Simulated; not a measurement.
# Co2TbSi2, PBEsol: a self-consistent calculation at fixed positions

Program: an electronic-structure code (development build), plane waves with its own PAW datasets. The cell is a known structure type with other elements put in, then strained and with its atoms displaced. It was generated, and needn't be a real material.

## Input

Lengths are in Å, energies in eV and positions fractional. Keys for the starting density, mixing and convergence are left out.

```yaml
crystal:
  lattice:
    - [0.011116, 3.776028, 0.000251]
    - [3.727862, 0.011116, 0.009829]
    - [1.856476, 1.893239, -4.954123]
  atoms:
    - { symbol: Co, position: [0.731821, 0.229354, 0.523655] }
    - { symbol: Co, position: [0.253047, 0.754165, 0.495598] }
    - { symbol: Tb, position: [0.002253, 0.001493, 0.008596] }
    - { symbol: Si, position: [0.373618, 0.358296, 0.266744] }
    - { symbol: Si, position: [0.677641, 0.637044, 0.743134] }
kpoints:
  mp_grid: { grid: [5, 5, 4], shift: [0.0, 0.0, 0.0] }
magnetization:
  spin_polarized: false
scf:
  occupations: { method: fermi_dirac }
  lower_state_search: "off"
hamiltonian:
  pseudopotentials: { kind: paw }
  xc: pbesol
basis:
  ecutwfc: 420
```

## Result

- Free energy: -21265.0926 eV per cell, -4253.0185 eV per atom (its zero depends on the PAW datasets)
- Energy extrapolated to zero smearing: -21264.6786 eV per cell
- Valence electrons: 61
- k-points at the start of the run: 51
- Spin: not polarised

Electrons near each atom are the smooth valence density's integral over a sphere (radii in Å: Co 1.39, Tb 1.40, Si 1.40). The spheres may overlap, only waves up to 11 Å⁻¹ are summed, and the values aren't ionic charges.

| Atom | Electrons |
|---|---|
| Co 1 | 17.41 |
| Co 2 | 17.45 |
| Tb 3 | 17.07 |
| Si 4 | 4.04 |
| Si 5 | 4.21 |

Long-wave Fourier components of the smooth valence density, as its integral over the cell times exp(-iG·r), in electrons:

| h k l | d, Å | Re | Im |
|---|---|---|---|
| 0 0 1 | 4.959 | -15.0 | 1.00 |
| 1 0 0 | 3.529 | 9.42 | 0.04 |
| 1 0 1 | 3.529 | 9.99 | -0.39 |
| 0 1 0 | 3.495 | 13.1 | -0.04 |
| 0 1 1 | 3.483 | 11.0 | -0.80 |
| 1 1 1 | 2.661 | -11.7 | -2.03 |
| 1 -1 0 | 2.645 | -11.7 | -0.23 |
| 1 0 -1 | 2.487 | 14.3 | 0.64 |
| 1 0 2 | 2.487 | 13.0 | -1.57 |
| 0 1 -1 | 2.480 | 6.98 | 0.05 |
| 0 0 2 | 2.480 | 30.6 | -3.67 |
| 0 1 2 | 2.467 | 8.29 | -1.03 |
| 1 1 0 | 2.348 | 30.4 | 1.97 |
| 1 1 2 | 2.341 | 30.8 | -1.67 |

This state isn't known to be the ground state.
